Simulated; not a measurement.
# Eu2Lu2Cu2Te6, PBE: a self-consistent calculation at fixed positions

Program: an electronic-structure code (development build), plane waves with its own PAW datasets. The cell is strained, with displaced atoms. It was generated, and needn't be a real material.

## Input

Lengths are in Å, energies in eV and positions fractional. Keys for the starting density, mixing and convergence are left out.

```yaml
crystal:
  lattice:
    - [4.367615, -0.031833, 0.035596]
    - [2.236772, -7.494305, -0.166766]
    - [-0.092167, -0.287225, -11.13505]
  atoms:
    - { symbol: Eu, position: [0.742438, 0.515287, 0.74639] }
    - { symbol: Eu, position: [0.24272, 0.535726, 0.244391] }
    - { symbol: Lu, position: [0.00567, 0.00688, 0.009105] }
    - { symbol: Lu, position: [0.028018, 0.00259, 0.482291] }
    - { symbol: Cu, position: [0.456148, 0.065728, 0.744361] }
    - { symbol: Cu, position: [0.540646, 0.919156, 0.254503] }
    - { symbol: Te, position: [0.052783, 0.841971, 0.764771] }
    - { symbol: Te, position: [0.916696, 0.140591, 0.239481] }
    - { symbol: Te, position: [0.389139, 0.273918, 0.943648] }
    - { symbol: Te, position: [0.692792, 0.688313, 0.451911] }
    - { symbol: Te, position: [0.613858, 0.713677, 0.059576] }
    - { symbol: Te, position: [0.367749, 0.310187, 0.560029] }
kpoints:
  mp_grid: { grid: [4, 3, 2], shift: [0.5, 0.5, 0.5] }
magnetization:
  spin_polarized: false
scf:
  occupations: { method: fermi_dirac }
  lower_state_search: "off"
hamiltonian:
  pseudopotentials: { kind: paw }
  xc: pbe
basis:
  ecutwfc: 420
```

## Result

- Free energy: -102126.2733 eV per cell, -8510.5228 eV per atom (its zero depends on the PAW datasets)
- Energy extrapolated to zero smearing: -102125.3186 eV per cell
- Valence electrons: 218
- k-points at the start of the run: 12
- Spin: not polarised

Electrons near each atom are the smooth valence density's integral over a sphere (radii in Å: Eu 1.40, Lu 1.40, Cu 1.40, Te 1.40). The spheres may overlap, only waves up to 11 Å⁻¹ are summed, and the values aren't ionic charges.

| Atom | Electrons |
|---|---|
| Eu 1 | 14.67 |
| Eu 2 | 14.70 |
| Lu 3 | 22.84 |
| Lu 4 | 22.68 |
| Cu 5 | 18.32 |
| Cu 6 | 18.38 |
| Te 7 | 14.19 |
| Te 8 | 14.26 |
| Te 9 | 14.18 |
| Te 10 | 14.13 |
| Te 11 | 14.19 |
| Te 12 | 14.14 |

Long-wave Fourier components of the smooth valence density, as its integral over the cell times exp(-iG·r), in electrons:

| h k l | d, Å | Re | Im |
|---|---|---|---|
| 0 0 1 | 11.123 | 1.33 | -3.25 |
| 0 1 0 | 7.471 | 49.6 | 5.66 |
| 0 1 1 | 6.352 | 18.7 | -5.17 |
| 0 1 -1 | 6.061 | -8.34 | 3.72 |
| 0 0 2 | 5.562 | -5.03 | -0.82 |
| 0 1 2 | 4.573 | 8.36 | -2.11 |
| 0 1 -2 | 4.357 | 12.2 | -11.5 |
| 1 1 0 | 4.208 | 3.88 | -2.00 |
| 1 0 0 | 4.175 | -0.81 | 0.05 |
| 1 0 -1 | 3.948 | -7.94 | 4.71 |
| 1 1 -1 | 3.939 | 13.1 | 8.30 |
| 1 1 1 | 3.933 | -2.68 | -6.56 |
| 1 0 1 | 3.870 | 3.58 | -5.09 |
| 0 2 0 | 3.735 | 35.2 | -10.2 |

This state isn't known to be the ground state.
